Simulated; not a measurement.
# N10Sr2CsTe3, PBE: a self-consistent calculation at fixed positions

Program: an electronic-structure code (development build), plane waves with its own PAW datasets. The cell is a known structure type with other elements put in, then strained and with its atoms displaced. It was generated, and needn't be a real material.

## Input

Lengths are in Å, energies in eV and positions fractional. Keys for the starting density, mixing and convergence are left out.

```yaml
crystal:
  lattice:
    - [4.212555, -0.024175, 0.022224]
    - [-0.024175, 4.094156, 0.000801]
    - [0.088552, 0.003191, 16.737738]
  atoms:
    - { symbol: "N", position: [0.992342, 0.511415, 0.262774] }
    - { symbol: "N", position: [0.524787, 0.992799, 0.259108] }
    - { symbol: "N", position: [0.003159, 0.492563, 0.741923] }
    - { symbol: "N", position: [0.492468, 0.992394, 0.740707] }
    - { symbol: Sr, position: [0.46324, 0.514439, 0.142926] }
    - { symbol: Sr, position: [0.501253, 0.502097, 0.85477] }
    - { symbol: "N", position: [0.979547, 0.021835, 0.392187] }
    - { symbol: "N", position: [0.006472, 0.018389, 0.60341] }
    - { symbol: Cs, position: [0.518406, 0.481781, 0.496842] }
    - { symbol: Te, position: [0.010814, 0.975524, 0.286352] }
    - { symbol: Te, position: [0.005286, 0.964178, 0.722537] }
    - { symbol: "N", position: [0.994264, 0.995362, 0.128034] }
    - { symbol: "N", position: [0.01053, 0.981601, 0.877474] }
    - { symbol: "N", position: [0.015013, 0.489195, 0.001592] }
    - { symbol: "N", position: [0.47806, 0.991255, 0.000695] }
    - { symbol: Te, position: [0.997397, 0.99865, 0.997604] }
kpoints:
  mp_grid: { grid: [4, 5, 1], shift: [0.0, 0.5, 0.0] }
magnetization:
  spin_polarized: false
scf:
  occupations: { method: fermi_dirac }
  lower_state_search: "off"
hamiltonian:
  pseudopotentials: { kind: paw }
  xc: pbe
basis:
  ecutwfc: 420
```

## Result

- Free energy: -37519.6127 eV per cell, -2344.9758 eV per atom (its zero depends on the PAW datasets)
- Energy extrapolated to zero smearing: -37519.3124 eV per cell
- Valence electrons: 127
- k-points at the start of the run: 11
- Spin: not polarised

Electrons near each atom are the smooth valence density's integral over a sphere (radii in Å: N 1.02, Sr 1.40, Cs 1.40, Te 1.40). The spheres may overlap, only waves up to 11 Å⁻¹ are summed, and the values aren't ionic charges.

| Atom | Electrons |
|---|---|
| N 1 | 4.75 |
| N 2 | 4.64 |
| N 3 | 4.77 |
| N 4 | 4.68 |
| Sr 5 | 7.99 |
| Sr 6 | 8.00 |
| N 7 | 4.79 |
| N 8 | 4.51 |
| Cs 9 | 6.68 |
| Te 10 | 14.78 |
| Te 11 | 14.44 |
| N 12 | 4.52 |
| N 13 | 4.66 |
| N 14 | 4.78 |
| N 15 | 4.72 |
| Te 16 | 14.59 |

Long-wave Fourier components of the smooth valence density, as its integral over the cell times exp(-iG·r), in electrons:

| h k l | d, Å | Re | Im |
|---|---|---|---|
| 0 0 1 | 16.737 | 20.6 | 0.03 |
| 0 0 2 | 8.368 | -15.9 | 2.39 |
| 0 0 3 | 5.579 | 17.5 | -1.15 |
| 1 0 0 | 4.212 | 33.8 | -1.99 |
| 0 0 4 | 4.184 | 29.7 | -1.51 |
| 1 0 1 | 4.095 | 3.59 | -2.44 |
| 0 1 0 | 4.094 | 32.8 | 4.45 |
| 1 0 -1 | 4.075 | 2.92 | -2.33 |
| 0 1 1 | 3.977 | 3.01 | 1.32 |
| 0 1 -1 | 3.976 | 3.55 | 1.44 |
| 1 0 2 | 3.779 | -10.3 | 2.02 |
| 1 0 -2 | 3.747 | -7.06 | -0.93 |
| 0 1 2 | 3.678 | -7.88 | -3.75 |
| 0 1 -2 | 3.677 | -8.32 | -6.20 |

This state isn't known to be the ground state.
